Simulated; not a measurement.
# Na4I4, r2SCAN with spin-orbit coupling: a self-consistent calculation at fixed positions

Program: an electronic-structure code (development build), plane waves with its own PAW datasets. The cell is a known structure type with other elements put in, at an estimated volume. It was generated, and needn't be a real material.

## Input

Lengths are in Å, energies in eV and positions fractional. Keys for the starting density, mixing and convergence are left out.

```yaml
crystal:
  lattice:
    - [8.552564, 0.0, 0.0]
    - [0.0, 4.864845, 0.0]
    - [0.0, 0.0, 5.904028]
  atoms:
    - { symbol: Na, position: [0.803, 0.25, 0.035] }
    - { symbol: Na, position: [0.697, 0.25, 0.535] }
    - { symbol: Na, position: [0.303, 0.75, 0.465] }
    - { symbol: Na, position: [0.197, 0.75, 0.965] }
    - { symbol: I, position: [0.083, 0.25, 0.25] }
    - { symbol: I, position: [0.417, 0.25, 0.75] }
    - { symbol: I, position: [0.583, 0.75, 0.25] }
    - { symbol: I, position: [0.917, 0.75, 0.75] }
kpoints:
  mp_grid: { grid: [2, 4, 3], shift: [0.5, 0.5, 0.5] }
magnetization:
  noncollinear: true
  spin_orbit: true
scf:
  occupations: { method: fermi_dirac }
hamiltonian:
  pseudopotentials: { kind: paw_fr }
  xc: r2scan
basis:
  ecutwfc: 500
```

## Result

- Free energy: -36027.7898 eV per cell, -4503.4737 eV per atom (its zero depends on the PAW datasets)
- Energy extrapolated to zero smearing: -36027.7898 eV per cell
- Valence electrons: 104
- k-points at the start of the run: 4
- Spin: spinor wavefunctions, with every site's spin moment under 0.01 μB

Electrons near each atom are the smooth valence density's integral over a sphere (radii in Å: Na 1.40, I 1.40). The spheres may overlap, only waves up to 11 Å⁻¹ are summed, and the values aren't ionic charges.

| Atom | Electrons |
|---|---|
| Na 1 | 8.29 |
| Na 2 | 8.29 |
| Na 3 | 8.29 |
| Na 4 | 8.29 |
| I 5 | 15.19 |
| I 6 | 15.19 |
| I 7 | 15.19 |
| I 8 | 15.19 |

Long-wave Fourier components of the smooth valence density, as its integral over the cell times exp(-iG·r), in electrons:

| h k l | d, Å | Re | Im |
|---|---|---|---|
| 1 0 1 | 4.859 | 9.88 | 0.00 |
| 1 0 -1 | 4.859 | 9.88 | 0.00 |
| 2 0 0 | 4.276 | 2.90 | 0.00 |
| 1 1 0 | 4.229 | 2.24 | 0.00 |
| 1 -1 0 | 4.229 | -2.24 | 0.00 |
| 2 0 1 | 3.463 | -35.5 | 0.00 |
| 2 0 -1 | 3.463 | 35.5 | 0.00 |
| 1 1 1 | 3.438 | -41.3 | 0.00 |
| 1 1 -1 | 3.438 | 41.3 | 0.00 |
| 1 -1 1 | 3.438 | 41.3 | 0.00 |
| 1 -1 -1 | 3.438 | -41.3 | 0.00 |
| 0 0 2 | 2.952 | -16.0 | 0.00 |
| 2 1 1 | 2.821 | 15.7 | 0.00 |
| 2 1 -1 | 2.821 | 15.7 | 0.00 |

This state isn't known to be the ground state.
